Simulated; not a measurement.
# Lu2Cl2O3H4, PBE: a self-consistent calculation at fixed positions

Program: an electronic-structure code (development build), plane waves with its own PAW datasets. The cell is a crystal's, with a point defect. It was generated, and needn't be a real material.

## Input

Lengths are in Å, energies in eV and positions fractional. Keys for the starting density, mixing and convergence are left out.

```yaml
crystal:
  lattice:
    - [6.198303, -0.064326, -0.008795]
    - [-0.036546, 3.524071, 0.003608]
    - [-1.699282, 0.024043, 6.313748]
  atoms:
    - { symbol: Lu, position: [0.281637, 0.228636, 0.114386] }
    - { symbol: Lu, position: [0.735047, 0.761008, 0.907221] }
    - { symbol: Cl, position: [0.249933, 0.748462, 0.426376] }
    - { symbol: Cl, position: [0.776998, 0.267819, 0.585373] }
    - { symbol: O, position: [0.086544, 0.751886, 0.901997] }
    - { symbol: H, position: [0.125295, 0.733959, 0.760483] }
    - { symbol: H, position: [0.880942, 0.248255, 0.229226] }
    - { symbol: O, position: [0.533836, 0.739953, 0.171509] }
    - { symbol: O, position: [0.463149, 0.245916, 0.836281] }
    - { symbol: H, position: [0.641002, 0.749628, 0.281368] }
    - { symbol: H, position: [0.35387, 0.230045, 0.694163] }
kpoints:
  mp_grid: { grid: [3, 5, 3], shift: [0.0, 0.5, 0.0] }
magnetization:
  spin_polarized: false
scf:
  occupations: { method: fermi_dirac }
  lower_state_search: "off"
hamiltonian:
  pseudopotentials: { kind: paw }
  xc: pbe
basis:
  ecutwfc: 420
```

## Result

- Free energy: -33400.2354 eV per cell, -3036.3850 eV per atom (its zero depends on the PAW datasets)
- Energy extrapolated to zero smearing: -33400.2354 eV per cell
- Valence electrons: 86
- k-points at the start of the run: 23
- Spin: not polarised

Electrons near each atom are the smooth valence density's integral over a sphere (radii in Å: Lu 1.40, Cl 1.28, O 0.95, H 0.66). The spheres may overlap, only waves up to 11 Å⁻¹ are summed, and the values aren't ionic charges.

| Atom | Electrons |
|---|---|
| Lu 1 | 22.83 |
| Lu 2 | 22.80 |
| Cl 3 | 6.26 |
| Cl 4 | 6.24 |
| O 5 | 5.86 |
| H 6 | 0.91 |
| H 7 | 0.56 |
| O 8 | 6.02 |
| O 9 | 5.84 |
| H 10 | 1.45 |
| H 11 | 0.97 |

Long-wave Fourier components of the smooth valence density, as its integral over the cell times exp(-iG·r), in electrons:

| h k l | d, Å | Re | Im |
|---|---|---|---|
| 0 0 1 | 6.311 | 34.9 | 0.90 |
| 1 0 0 | 5.982 | -11.4 | -2.63 |
| 1 0 -1 | 5.050 | 17.9 | -4.92 |
| 1 0 1 | 3.867 | -28.4 | 4.34 |
| 0 1 0 | 3.523 | 3.17 | 4.79 |
| 0 0 2 | 3.156 | 8.06 | 2.71 |
| 1 0 -2 | 3.151 | 27.8 | -1.85 |
| 0 1 1 | 3.079 | -9.16 | 4.20 |
| 0 1 -1 | 3.074 | 15.3 | 5.56 |
| 1 -1 0 | 3.062 | 26.0 | -6.36 |
| 2 0 -1 | 3.026 | -18.9 | -3.75 |
| 1 1 0 | 3.010 | -26.8 | 3.17 |
| 2 0 0 | 2.991 | -29.3 | 1.03 |
| 1 -1 -1 | 2.914 | 24.7 | -2.15 |

This state isn't known to be the ground state.
